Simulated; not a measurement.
# Ni2Ag2O4, PBE: a self-consistent calculation at fixed positions

Program: an electronic-structure code (development build), plane waves with its own PAW datasets. The cell is strained, with displaced atoms. It was generated, and needn't be a real material.

## Input

Lengths are in Å, energies in eV and positions fractional. Keys for the starting density, mixing and convergence are left out.

```yaml
crystal:
  lattice:
    - [4.363301, 2.455752, 0.037864]
    - [-1.461733, 2.468395, -0.028843]
    - [1.523924, 0.789318, 6.214078]
  atoms:
    - { symbol: Ni, position: [0.990375, 0.53893, 0.487942] }
    - { symbol: Ni, position: [0.497387, 0.971107, 0.496282] }
    - { symbol: Ag, position: [0.027795, 0.053949, 0.957828] }
    - { symbol: Ag, position: [0.505077, 0.511192, 0.998032] }
    - { symbol: O, position: [0.406114, 0.524255, 0.342796] }
    - { symbol: O, position: [0.861284, 0.012896, 0.350789] }
    - { symbol: O, position: [0.121706, 0.993777, 0.642336] }
    - { symbol: O, position: [0.607647, 0.550586, 0.675356] }
kpoints:
  mp_grid: { grid: [4, 6, 3], shift: [0.5, 0.0, 0.5] }
magnetization:
  spin_polarized: false
scf:
  occupations: { method: fermi_dirac }
hamiltonian:
  pseudopotentials: { kind: paw }
  xc: pbe
basis:
  ecutwfc: 420
```

## Result

- Free energy: -29123.7979 eV per cell, -3640.4747 eV per atom (its zero depends on the PAW datasets)
- Energy extrapolated to zero smearing: -29123.7063 eV per cell
- Valence electrons: 98
- k-points at the start of the run: 36
- Spin: not polarised

Electrons near each atom are the smooth valence density's integral over a sphere (radii in Å: Ni 1.38, Ag 1.40, O 0.95). The spheres may overlap, only waves up to 11 Å⁻¹ are summed, and the values aren't ionic charges.

| Atom | Electrons |
|---|---|
| Ni 1 | 18.58 |
| Ni 2 | 19.15 |
| Ag 3 | 18.19 |
| Ag 4 | 18.20 |
| O 5 | 5.70 |
| O 6 | 5.68 |
| O 7 | 5.73 |
| O 8 | 5.66 |

Long-wave Fourier components of the smooth valence density, as its integral over the cell times exp(-iG·r), in electrons:

| h k l | d, Å | Re | Im |
|---|---|---|---|
| 0 0 1 | 6.200 | -12.1 | 3.20 |
| 1 0 0 | 4.816 | -1.56 | -0.79 |
| 1 0 1 | 4.435 | 0.65 | 0.43 |
| 1 0 -1 | 3.382 | -2.03 | -5.25 |
| 0 0 2 | 3.100 | 44.4 | 9.95 |
| 1 0 2 | 3.007 | -0.79 | 4.42 |
| 0 1 0 | 2.868 | -0.26 | 4.20 |
| 0 1 -1 | 2.622 | -2.38 | -12.0 |
| 0 1 1 | 2.584 | -1.81 | -5.78 |
| 2 0 1 | 2.485 | 8.70 | -4.45 |
| 1 -1 0 | 2.481 | 8.90 | 2.11 |
| 1 1 0 | 2.447 | 6.94 | -7.79 |
| 1 -1 1 | 2.440 | 45.0 | 7.89 |
| 2 0 0 | 2.408 | 45.7 | -2.63 |

This state isn't known to be the ground state.
